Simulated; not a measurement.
# CuTe2, a composed functional: a self-consistent calculation at fixed positions

Program: an electronic-structure code (development build), plane waves with its own PAW datasets. The cell is a known structure type with other elements put in, at an estimated volume. It was generated, and needn't be a real material.

## Input

Lengths are in Å, energies in eV and positions fractional. Keys for the starting density, mixing and convergence are left out.

```yaml
crystal:
  lattice:
    - [2.008126, 3.478174, 0.0]
    - [-2.008126, 3.478174, 0.0]
    - [0.0, 0.0, 5.100485]
  atoms:
    - { symbol: Cu, position: [0.0, 0.0, 0.0], spin: 1.0 }
    - { symbol: Te, position: [0.33333, 0.33334, 0.25] }
    - { symbol: Te, position: [0.66667, 0.66666, 0.75] }
kpoints:
  mp_grid: { grid: [3, 3, 2], shift: [0, 0, 0] }
magnetization:
  spin_polarized: true
scf:
  occupations: { method: fermi_dirac }
hamiltonian:
  pseudopotentials: { kind: paw }
  xc: { exchange: pbe, correlation: pbe, exx: { coeff: 0.45, omega: 0.2 } }
basis:
  ecutwfc: 420
```

## Result

The hybrid ran on the mesh above. Its free energy and density were then corrected to a 5×5×4 mesh, by adding the change that a PBE run showed between the two meshes.

- Free energy: -20598.9683 eV per cell, -6866.3228 eV per atom (its zero depends on the PAW datasets)
- Valence electrons: 51
- k-points at the start of the run: 6
- Spin: collinear
- Total spin moment of the cell: about -1.6 μB

Electrons near each atom are the smooth valence density's integral over a sphere (radii in Å: Cu 1.40, Te 1.40). The spheres may overlap, only waves up to 11 Å⁻¹ are summed, and the values aren't ionic charges. The spin moments are the program's own, from other spheres that don't overlap.

| Atom | Electrons | Spin moment, μB |
|---|---|---|
| Cu 1 | 18.71 | -0.19 |
| Te 2 | 14.04 | -0.35 |
| Te 3 | 14.04 | -0.35 |

Long-wave Fourier components of the smooth valence density, as its integral over the cell times exp(-iG·r), in electrons:

| h k l | d, Å | Re | Im |
|---|---|---|---|
| 0 0 1 | 5.101 | 17.2 | 0.00 |
| 0 1 0 | 3.478 | 5.03 | 0.00 |
| 1 0 0 | 3.478 | 5.03 | 0.00 |
| 1 1 0 | 3.478 | 5.03 | 0.00 |
| 0 1 1 | 2.874 | -1.24 | 0.00 |
| 0 1 -1 | 2.874 | 29.8 | 0.00 |
| 1 0 1 | 2.874 | -1.24 | 0.00 |
| 1 0 -1 | 2.874 | 29.8 | 0.00 |
| 1 1 1 | 2.874 | 29.8 | 0.00 |
| 1 1 -1 | 2.874 | -1.24 | 0.00 |
| 0 0 2 | 2.550 | -2.43 | 0.00 |
| 0 1 2 | 2.057 | 17.9 | 0.00 |
| 0 1 -2 | 2.057 | 17.9 | 0.00 |
| 1 0 2 | 2.057 | 17.9 | 0.00 |

This state isn't known to be the ground state.
